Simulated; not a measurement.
# S6Ba2Ag2Gd2, PBE: a self-consistent calculation at fixed positions

Program: an electronic-structure code (development build), plane waves with its own PAW datasets. The cell is a known structure type with other elements put in, then strained and with its atoms displaced. It was generated, and needn't be a real material.

## Input

Lengths are in Å, energies in eV and positions fractional. Keys for the starting density, mixing and convergence are left out.

```yaml
crystal:
  lattice:
    - [-0.000827, 4.046293, -0.00073]
    - [8.741257, -2.024933, 0.000773]
    - [1.962892, 0.001105, -8.34832]
  atoms:
    - { symbol: S, position: [0.466848, 0.01367, 0.487228] }
    - { symbol: S, position: [0.665137, 0.319325, 0.715382] }
    - { symbol: S, position: [0.338931, 0.658068, 0.269338] }
    - { symbol: S, position: [0.003063, 0.007501, 0.999608] }
    - { symbol: S, position: [0.292468, 0.63899, 0.88216] }
    - { symbol: S, position: [0.604598, 0.338012, 0.134627] }
    - { symbol: Ba, position: [0.165514, 0.295689, 0.423864] }
    - { symbol: Ba, position: [0.784452, 0.731612, 0.581534] }
    - { symbol: Ag, position: [0.494265, 0.992692, 0.788904] }
    - { symbol: Ag, position: [0.479702, 0.972869, 0.219466] }
    - { symbol: Gd, position: [0.156641, 0.326852, 0.934884] }
    - { symbol: Gd, position: [0.882915, 0.685658, 0.054504] }
kpoints:
  mp_grid: { grid: [5, 2, 2], shift: [0.0, 0.5, 0.5] }
magnetization:
  spin_polarized: false
scf:
  occupations: { method: fermi_dirac }
  lower_state_search: "off"
hamiltonian:
  pseudopotentials: { kind: paw }
  xc: pbe
basis:
  ecutwfc: 420
```

## Result

- Free energy: -51160.4287 eV per cell, -4263.3691 eV per atom (its zero depends on the PAW datasets)
- Energy extrapolated to zero smearing: -51159.6106 eV per cell
- Valence electrons: 130
- k-points at the start of the run: 10
- Spin: not polarised

Electrons near each atom are the smooth valence density's integral over a sphere (radii in Å: S 1.32, Ba 1.40, Ag 1.40, Gd 1.40). The spheres may overlap, only waves up to 11 Å⁻¹ are summed, and the values aren't ionic charges.

| Atom | Electrons |
|---|---|
| S 1 | 5.41 |
| S 2 | 5.33 |
| S 3 | 5.37 |
| S 4 | 5.34 |
| S 5 | 5.54 |
| S 6 | 5.43 |
| Ba 7 | 7.39 |
| Ba 8 | 7.36 |
| Ag 9 | 17.94 |
| Ag 10 | 18.00 |
| Gd 11 | 15.93 |
| Gd 12 | 16.00 |

Long-wave Fourier components of the smooth valence density, as its integral over the cell times exp(-iG·r), in electrons:

| h k l | d, Å | Re | Im |
|---|---|---|---|
| 0 1 0 | 8.509 | 17.3 | 3.07 |
| 0 0 1 | 8.348 | 29.3 | 0.12 |
| 0 1 1 | 6.786 | 2.40 | 2.07 |
| 0 1 -1 | 5.376 | -13.7 | 2.27 |
| 0 2 0 | 4.255 | 4.13 | 7.58 |
| 0 2 1 | 4.199 | -4.63 | 0.11 |
| 0 0 2 | 4.174 | -2.03 | 2.49 |
| 0 1 2 | 4.141 | -8.03 | -1.62 |
| 1 -1 0 | 3.937 | -17.3 | 0.60 |
| 1 0 0 | 3.936 | -17.3 | -6.10 |
| 1 0 1 | 3.636 | 9.84 | -2.21 |
| 1 -1 -1 | 3.635 | 5.95 | -1.97 |
| 1 -1 1 | 3.491 | -1.93 | -0.90 |
| 1 0 -1 | 3.489 | 10.8 | -4.01 |

This state isn't known to be the ground state.
